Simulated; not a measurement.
# Cd4P6Cl2, a composed functional: a self-consistent calculation at fixed positions

Program: an electronic-structure code (development build), plane waves with its own PAW datasets. The cell is a known structure type with other elements put in, at an estimated volume, with no exact symmetry. It was generated, and needn't be a real material.

## Input

Lengths are in Å, energies in eV and positions fractional. Keys for the starting density, mixing and convergence are left out.

```yaml
crystal:
  lattice:
    - [4.09036415, 4.59909497, -0.00557335]
    - [4.07332388, -4.58397907, 0.04331392]
    - [1.4149192, 0.04306196, -7.55555543]
  atoms:
    - { symbol: Cd, position: [0.147127, 0.839211, 0.014106] }
    - { symbol: Cd, position: [0.857055, 0.211153, 0.485939] }
    - { symbol: Cd, position: [0.645659, 0.37468, 0.897897] }
    - { symbol: Cd, position: [0.357354, 0.617144, 0.408433] }
    - { symbol: P, position: [0.172017, 0.103575, 0.694146] }
    - { symbol: P, position: [0.065628, 0.176883, 0.196518] }
    - { symbol: P, position: [0.018433, 0.464595, 0.950685] }
    - { symbol: P, position: [0.44659, 0.001215, 0.437515] }
    - { symbol: P, position: [0.40752, 0.303575, 0.210839] }
    - { symbol: P, position: [0.308719, 0.366727, 0.739492] }
    - { symbol: Cl, position: [0.60588, 0.884956, 0.998318] }
    - { symbol: Cl, position: [0.917102, 0.589283, 0.506242] }
kpoints:
  mp_grid: { grid: [3, 3, 3], shift: [0.0, 0.0, 0.0] }
magnetization:
  spin_polarized: false
scf:
  occupations: { method: tetrahedron }
  lower_state_search: "off"
hamiltonian:
  pseudopotentials: { kind: paw }
  xc: { exchange: rpbe, correlation: lyp }
basis:
  ecutwfc: 420
```

## Result

- Free energy: -39767.3635 eV per cell, -3313.9470 eV per atom (its zero depends on the PAW datasets)
- Valence electrons: 124
- k-points at the start of the run: 14
- Spin: not polarised

Electrons near each atom are the smooth valence density's integral over a sphere (radii in Å: Cd 1.40, P 1.39, Cl 1.28). The spheres may overlap, only waves up to 11 Å⁻¹ are summed, and the values aren't ionic charges.

| Atom | Electrons |
|---|---|
| Cd 1 | 18.71 |
| Cd 2 | 18.83 |
| Cd 3 | 18.81 |
| Cd 4 | 18.79 |
| P 5 | 4.98 |
| P 6 | 4.60 |
| P 7 | 4.51 |
| P 8 | 4.35 |
| P 9 | 4.60 |
| P 10 | 5.10 |
| Cl 11 | 6.19 |
| Cl 12 | 6.30 |

Long-wave Fourier components of the smooth valence density, as its integral over the cell times exp(-iG·r), in electrons:

| h k l | d, Å | Re | Im |
|---|---|---|---|
| 0 0 1 | 7.562 | 0.12 | -2.14 |
| 1 0 0 | 6.050 | 1.21 | -5.87 |
| 0 1 0 | 6.040 | -11.4 | -8.93 |
| 1 0 1 | 5.091 | -15.6 | -2.81 |
| 0 1 1 | 5.045 | 19.5 | 6.67 |
| 1 -1 0 | 4.591 | -17.5 | -1.69 |
| 0 1 -1 | 4.450 | -3.69 | 14.0 |
| 1 0 -1 | 4.427 | 9.59 | -3.17 |
| 1 1 0 | 4.016 | 43.7 | -6.25 |
| 1 -1 1 | 3.943 | 21.7 | -39.7 |
| 1 -1 -1 | 3.906 | -12.6 | -42.7 |
| 1 1 1 | 3.844 | 2.64 | 1.70 |
| 0 0 2 | 3.781 | 44.8 | 26.8 |
| 1 0 2 | 3.433 | 5.26 | -10.5 |

This state isn't known to be the ground state.
